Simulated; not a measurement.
# SiHf, a composed functional: a self-consistent calculation at fixed positions

Program: an electronic-structure code (development build), plane waves with its own PAW datasets. The system is an isolated atom, molecule or cluster in a periodic box.

## Input

Lengths are in Å, energies in eV and positions fractional. Keys for the starting density, mixing and convergence are left out.

```yaml
crystal:
  lattice:
    - [11.176681, 0.0, 0.0]
    - [0.0, 11.176681, 0.0]
    - [0.0, 0.0, 11.176681]
  atoms:
    - { symbol: Si, position: [0.5, 0.5, 0.396178142], spin: 1.0 }
    - { symbol: Hf, position: [0.5, 0.5, 0.603821858], spin: 1.0 }
kpoints:
  mp_grid: { grid: [1, 1, 1], shift: [0.0, 0.0, 0.0] }
magnetization:
  spin_polarized: true
scf:
  occupations: { method: gaussian, width: 0.0331 }
hamiltonian:
  pseudopotentials: { kind: paw }
  xc: { exchange: r2scan, correlation: pbesol }
basis:
  ecutwfc: 500
```

## Result

- Free energy: -16378.0976 eV per cell, -8189.0488 eV per atom (its zero depends on the PAW datasets)
- Energy extrapolated to zero smearing: -16378.0976 eV per cell
- Valence electrons: 30
- k-points at the start of the run: 1 (the crystal's symmetry wasn't imposed)
- Spin: collinear
- Total spin moment of the cell: about 2.0 μB

Electrons near each atom are the smooth valence density's integral over a sphere (radii in Å: Si 1.40, Hf 1.40). The spheres may overlap, only waves up to 11 Å⁻¹ are summed, and the values aren't ionic charges. The spin moments are the program's own, from other spheres that don't overlap.

| Atom | Electrons | Spin moment, μB |
|---|---|---|
| Si 1 | 3.09 | 0.38 |
| Hf 2 | 23.88 | 0.35 |

Long-wave Fourier components of the smooth valence density, as its integral over the cell times exp(-iG·r), in electrons:

| h k l | d, Å | Re | Im |
|---|---|---|---|
| 0 0 1 | 11.177 | -22.9 | 12.6 |
| 0 1 0 | 11.177 | -28.7 | 0.00 |
| 1 0 0 | 11.177 | -28.7 | 0.00 |
| 0 1 1 | 7.903 | 21.9 | -12.4 |
| 0 1 -1 | 7.903 | 21.9 | 12.4 |
| 1 0 1 | 7.903 | 21.9 | -12.4 |
| 1 0 -1 | 7.903 | 21.9 | 12.4 |
| 1 1 0 | 7.903 | 27.5 | 0.00 |
| 1 -1 0 | 7.903 | 27.5 | 0.00 |
| 1 1 1 | 6.453 | -21.0 | 12.1 |
| 1 1 -1 | 6.453 | -21.0 | -12.1 |
| 1 -1 1 | 6.453 | -21.0 | 12.1 |
| 1 -1 -1 | 6.453 | -21.0 | -12.1 |
| 0 0 2 | 5.588 | 6.97 | -18.8 |

This state isn't known to be the ground state.
